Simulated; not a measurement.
# NaBr6YSc2, PBE0: a self-consistent calculation at fixed positions

Program: an electronic-structure code (development build), plane waves with its own PAW datasets. The cell is a known structure type with other elements put in, at an estimated volume. It was generated, and needn't be a real material.

## Input

Lengths are in Å, energies in eV and positions fractional. Keys for the starting density, mixing and convergence are left out.

```yaml
crystal:
  lattice:
    - [0.0, 5.3778, 5.3778]
    - [5.3778, 0.0, 5.3778]
    - [5.3778, 5.3778, 0.0]
  atoms:
    - { symbol: Na, position: [0.5, 0.5, 0.5] }
    - { symbol: Br, position: [0.7554, 0.2446, 0.2446] }
    - { symbol: Br, position: [0.2446, 0.7554, 0.2446] }
    - { symbol: Br, position: [0.2446, 0.7554, 0.7554] }
    - { symbol: Br, position: [0.7554, 0.2446, 0.7554] }
    - { symbol: Br, position: [0.2446, 0.2446, 0.7554] }
    - { symbol: Br, position: [0.7554, 0.7554, 0.2446] }
    - { symbol: "Y", position: [0.0, 0.0, 0.0] }
    - { symbol: Sc, position: [0.25, 0.25, 0.25] }
    - { symbol: Sc, position: [0.75, 0.75, 0.75] }
kpoints:
  mp_grid: { grid: [2, 2, 2], shift: [0, 0, 0] }
magnetization:
  spin_polarized: false
scf:
  occupations: { method: methfessel_paxton, width: 0.0156 }
hamiltonian:
  pseudopotentials: { kind: paw }
  xc: pbe0
basis:
  ecutwfc: 420
```

## Result

The hybrid ran on the mesh above. Its free energy and density were then corrected to a 3×3×3 mesh, by adding the change that a PBE run showed between the two meshes.

- Free energy: -26326.4638 eV per cell, -2632.6464 eV per atom (its zero depends on the PAW datasets)
- Valence electrons: 84
- k-points at the start of the run: 3
- Spin: not polarised

Electrons near each atom are the smooth valence density's integral over a sphere (radii in Å: Na 1.40, Br 1.40, Y 1.40, Sc 1.40). The spheres may overlap, only waves up to 11 Å⁻¹ are summed, and the values aren't ionic charges.

| Atom | Electrons |
|---|---|
| Na 1 | 8.39 |
| Br 2 | 6.15 |
| Br 3 | 6.15 |
| Br 4 | 6.15 |
| Br 5 | 6.15 |
| Br 6 | 6.15 |
| Br 7 | 6.15 |
| Y 8 | 9.03 |
| Sc 9 | 9.06 |
| Sc 10 | 9.06 |

Long-wave Fourier components of the smooth valence density, as its integral over the cell times exp(-iG·r), in electrons:

| h k l | d, Å | Re | Im |
|---|---|---|---|
| 0 0 1 | 6.210 | 1.85 | 0.00 |
| 0 1 0 | 6.210 | 1.85 | 0.00 |
| 1 0 0 | 6.210 | 1.85 | 0.00 |
| 1 1 1 | 6.210 | 1.85 | 0.00 |
| 0 1 1 | 5.378 | 9.61 | 0.00 |
| 1 0 1 | 5.378 | 9.61 | 0.00 |
| 1 1 0 | 5.378 | 9.61 | 0.00 |
| 0 1 -1 | 3.803 | 20.1 | 0.00 |
| 1 0 -1 | 3.803 | 20.1 | 0.00 |
| 1 1 2 | 3.803 | 20.1 | 0.00 |
| 1 2 1 | 3.803 | 20.1 | 0.00 |
| 1 -1 0 | 3.803 | 20.1 | 0.00 |
| 2 1 1 | 3.803 | 20.1 | 0.00 |
| 0 1 2 | 3.243 | -1.41 | 0.00 |

This state isn't known to be the ground state.
